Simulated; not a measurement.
# Fe2C2O6, PBE +U: a self-consistent calculation at fixed positions

Program: an electronic-structure code (development build), plane waves with its own PAW datasets. The cell matches entry 9014204 of the Crystallography Open Database, at 0.997 times its volume per atom.

## Input

Lengths are in Å, energies in eV and positions fractional. Keys for the starting density, mixing and convergence are left out.

```yaml
crystal:
  lattice:
    - [2.17699134, 1.25689029, 4.20279218]
    - [-2.17699134, 1.25689029, 4.20279218]
    - [0.0, -2.5137706, 4.20279218]
  atoms:
    - { symbol: Fe, position: [0.0, 0.0, 0.0] }
    - { symbol: Fe, position: [0.5, 0.5, 0.5] }
    - { symbol: C, position: [0.25, 0.25, 0.25] }
    - { symbol: C, position: [0.75, 0.75, 0.75] }
    - { symbol: O, position: [0.5401, 0.9599, 0.25] }
    - { symbol: O, position: [0.25, 0.5401, 0.9599] }
    - { symbol: O, position: [0.9599, 0.25, 0.5401] }
    - { symbol: O, position: [0.4599, 0.0401, 0.75] }
    - { symbol: O, position: [0.75, 0.4599, 0.0401] }
    - { symbol: O, position: [0.0401, 0.75, 0.4599] }
kpoints:
  mp_grid: { grid: [5, 5, 5], shift: [0.5, 0.5, 0.5] }
magnetization:
  spin_polarized: false
scf:
  occupations: { method: methfessel_paxton, width: 0.0348 }
hamiltonian:
  pseudopotentials: { kind: paw }
  xc: pbe
  hubbard:
    projectors: all-electron-ortho-atomic
    sites: [{ species: Fe, l: d, u_eff: 5.47 }]
basis:
  ecutwfc: 420
```

## Result

- Free energy: -12856.2145 eV per cell, -1285.6214 eV per atom (its zero depends on the PAW datasets)
- Energy extrapolated to zero smearing: -12856.2145 eV per cell
- Valence electrons: 76
- k-points at the start of the run: 19
- Spin: not polarised

Electrons near each atom are the smooth valence density's integral over a sphere (radii in Å: Fe 1.40, C 1.06, O 0.95). The spheres may overlap, only waves up to 11 Å⁻¹ are summed, and the values aren't ionic charges.

| Atom | Electrons |
|---|---|
| Fe 1 | 17.49 |
| Fe 2 | 17.49 |
| C 3 | 6.29 |
| C 4 | 6.29 |
| O 5 | 6.15 |
| O 6 | 6.15 |
| O 7 | 6.15 |
| O 8 | 6.15 |
| O 9 | 6.15 |
| O 10 | 6.15 |

Eigenvalues of the Hubbard occupation matrices (for one spin):

- Fe 1 3d: 0.19 0.19 0.98 0.98 0.98
- Fe 2 3d: 0.19 0.19 0.98 0.98 0.98

Long-wave Fourier components of the smooth valence density, as its integral over the cell times exp(-iG·r), in electrons:

| h k l | d, Å | Re | Im |
|---|---|---|---|
| 1 1 0 | 3.236 | 14.8 | 0.00 |
| 0 1 1 | 3.236 | 14.8 | 0.00 |
| 1 0 1 | 3.236 | 14.8 | 0.00 |
| 1 2 1 | 2.418 | 26.8 | 0.00 |
| 2 1 1 | 2.418 | 26.8 | 0.00 |
| 1 1 2 | 2.418 | 26.8 | 0.00 |
| 0 1 -1 | 2.177 | 11.6 | 0.00 |
| 1 0 -1 | 2.177 | 11.6 | 0.00 |
| 1 -1 0 | 2.177 | 11.6 | 0.00 |
| 2 2 2 | 2.101 | -4.28 | 0.00 |
| 1 2 0 | 1.933 | -14.1 | 0.00 |
| 2 1 0 | 1.933 | 14.1 | 0.00 |
| 0 2 1 | 1.933 | 14.1 | 0.00 |
| 2 0 1 | 1.933 | -14.1 | 0.00 |

This state isn't known to be the ground state.
